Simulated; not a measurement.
# Fe2O2Br2, revPBE0: a self-consistent calculation at fixed positions

Program: an electronic-structure code (development build), plane waves with its own PAW datasets. The cell is a known structure type with other elements put in, then strained and with its atoms displaced. It was generated, and needn't be a real material.

## Input

Lengths are in Å, energies in eV and positions fractional. Keys for the starting density, mixing and convergence are left out.

```yaml
crystal:
  lattice:
    - [3.889084, -0.00976, -0.022456]
    - [-0.008166, 3.165364, 0.054582]
    - [-0.048597, 0.141184, 8.056162]
  atoms:
    - { symbol: Fe, position: [0.230715, 0.268183, 0.091709], spin: 4.0 }
    - { symbol: Fe, position: [0.731651, 0.74523, 0.899943], spin: -4.0 }
    - { symbol: O, position: [0.261496, 0.722058, 0.969244], spin: 0.0 }
    - { symbol: O, position: [0.755466, 0.257162, 0.043891], spin: 0.0 }
    - { symbol: Br, position: [0.259832, 0.750701, 0.320142], spin: 0.0 }
    - { symbol: Br, position: [0.720093, 0.235648, 0.669672], spin: 0.0 }
kpoints:
  mp_grid: { grid: [5, 6, 3], shift: [0, 0, 0] }
magnetization:
  spin_polarized: true
scf:
  occupations: { method: fermi_dirac }
hamiltonian:
  pseudopotentials: { kind: paw }
  xc: revpbe0
basis:
  ecutwfc: 420
```

## Result

- Free energy: -15677.9216 eV per cell, -2612.9869 eV per atom (its zero depends on the PAW datasets)
- Energy extrapolated to zero smearing: -15677.9216 eV per cell
- Valence electrons: 58
- k-points at the start of the run: 46
- Spin: collinear
- Total spin moment of the cell: about 0.0 μB

Electrons near each atom are the smooth valence density's integral over a sphere (radii in Å: Fe 1.40, O 0.95, Br 1.40). The spheres may overlap, only waves up to 11 Å⁻¹ are summed, and the values aren't ionic charges. The spin moments are the program's own, from other spheres that don't overlap.

| Atom | Electrons | Spin moment, μB |
|---|---|---|
| Fe 1 | 16.47 | 3.64 |
| Fe 2 | 15.88 | -3.84 |
| O 3 | 5.94 | 0.06 |
| O 4 | 5.86 | -0.06 |
| Br 5 | 6.24 | 0.19 |
| Br 6 | 6.21 | -0.19 |

Long-wave Fourier components of the smooth valence density, as its integral over the cell times exp(-iG·r), in electrons:

| h k l | d, Å | Re | Im |
|---|---|---|---|
| 0 0 1 | 8.052 | 30.2 | -0.04 |
| 0 0 2 | 4.026 | 13.1 | -0.60 |
| 1 0 0 | 3.889 | -1.14 | -0.06 |
| 1 0 -1 | 3.518 | 18.1 | 1.53 |
| 1 0 1 | 3.486 | -17.3 | -2.72 |
| 0 1 0 | 3.164 | -2.38 | 0.02 |
| 0 1 1 | 2.980 | -12.0 | 0.50 |
| 0 1 -1 | 2.910 | 7.14 | -0.73 |
| 1 0 -2 | 2.813 | 12.5 | 1.20 |
| 1 0 2 | 2.781 | -11.8 | -3.39 |
| 0 0 3 | 2.684 | 5.91 | -0.76 |
| 0 1 2 | 2.531 | -26.9 | -0.47 |
| 1 -1 0 | 2.460 | 8.16 | 4.04 |
| 1 1 0 | 2.449 | -8.36 | -1.03 |

This state isn't known to be the ground state. A hybrid can settle in a wrong state on a partly filled d or f shell, so these values are doubtful.
